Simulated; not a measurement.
# Zn2Pr2, PBE: a self-consistent calculation at fixed positions

Program: an electronic-structure code (development build), plane waves with its own PAW datasets. The cell is strained, with displaced atoms. It was generated, and needn't be a real material.

## Input

Lengths are in Å, energies in eV and positions fractional. Keys for the starting density, mixing and convergence are left out.

```yaml
crystal:
  lattice:
    - [3.69778, -0.017937, -3.821868]
    - [-0.040353, 3.71683, -0.022415]
    - [3.645891, -0.062768, 3.76998]
  atoms:
    - { symbol: Zn, position: [0.018315, 0.499618, 0.50259] }
    - { symbol: Zn, position: [0.52477, 0.520048, 0.003237] }
    - { symbol: Pr, position: [0.98366, 0.040648, 0.002654], spin: 2.0 }
    - { symbol: Pr, position: [0.524188, 0.011771, 0.511421], spin: 2.0 }
kpoints:
  mp_grid: { grid: [4, 5, 4], shift: [0.0, 0.0, 0.5] }
magnetization:
  spin_polarized: true
scf:
  occupations: { method: methfessel_paxton, width: 0.0919 }
hamiltonian:
  pseudopotentials: { kind: paw }
  xc: pbe
basis:
  ecutwfc: 420
```

## Result

- Free energy: -20508.0265 eV per cell, -5127.0066 eV per atom (its zero depends on the PAW datasets)
- Energy extrapolated to zero smearing: -20508.0286 eV per cell
- Valence electrons: 50
- k-points at the start of the run: 40
- Spin: collinear
- Total spin moment of the cell: about 5.3 μB

Electrons near each atom are the smooth valence density's integral over a sphere (radii in Å: Zn 1.40, Pr 1.40). The spheres may overlap, only waves up to 11 Å⁻¹ are summed, and the values aren't ionic charges. The spin moments are the program's own, from other spheres that don't overlap.

| Atom | Electrons | Spin moment, μB |
|---|---|---|
| Zn 1 | 11.19 | 0.04 |
| Zn 2 | 11.21 | 0.03 |
| Pr 3 | 10.46 | 2.27 |
| Pr 4 | 10.46 | 2.30 |

Long-wave Fourier components of the smooth valence density, as its integral over the cell times exp(-iG·r), in electrons:

| h k l | d, Å | Re | Im |
|---|---|---|---|
| 1 0 0 | 5.315 | 0.12 | 2.89 |
| 0 0 1 | 5.240 | 0.03 | 0.49 |
| 1 0 -1 | 3.795 | -4.09 | 2.53 |
| 0 1 0 | 3.716 | -4.50 | -1.22 |
| 1 0 1 | 3.671 | -4.38 | 1.90 |
| 0 1 -1 | 3.066 | -0.12 | -0.29 |
| 1 -1 0 | 3.056 | -0.29 | 3.20 |
| 1 1 0 | 3.035 | -0.21 | -1.02 |
| 0 1 1 | 2.997 | -0.06 | 0.42 |
| 1 1 -1 | 2.671 | 24.7 | -4.14 |
| 2 0 0 | 2.657 | 24.1 | -4.64 |
| 1 -1 1 | 2.641 | 24.4 | -0.59 |
| 1 -1 -1 | 2.639 | 24.4 | 0.78 |
| 0 0 2 | 2.620 | 24.5 | -1.37 |

This state isn't known to be the ground state. An open f shell has many self-consistent states, and a run often ends in a higher one.
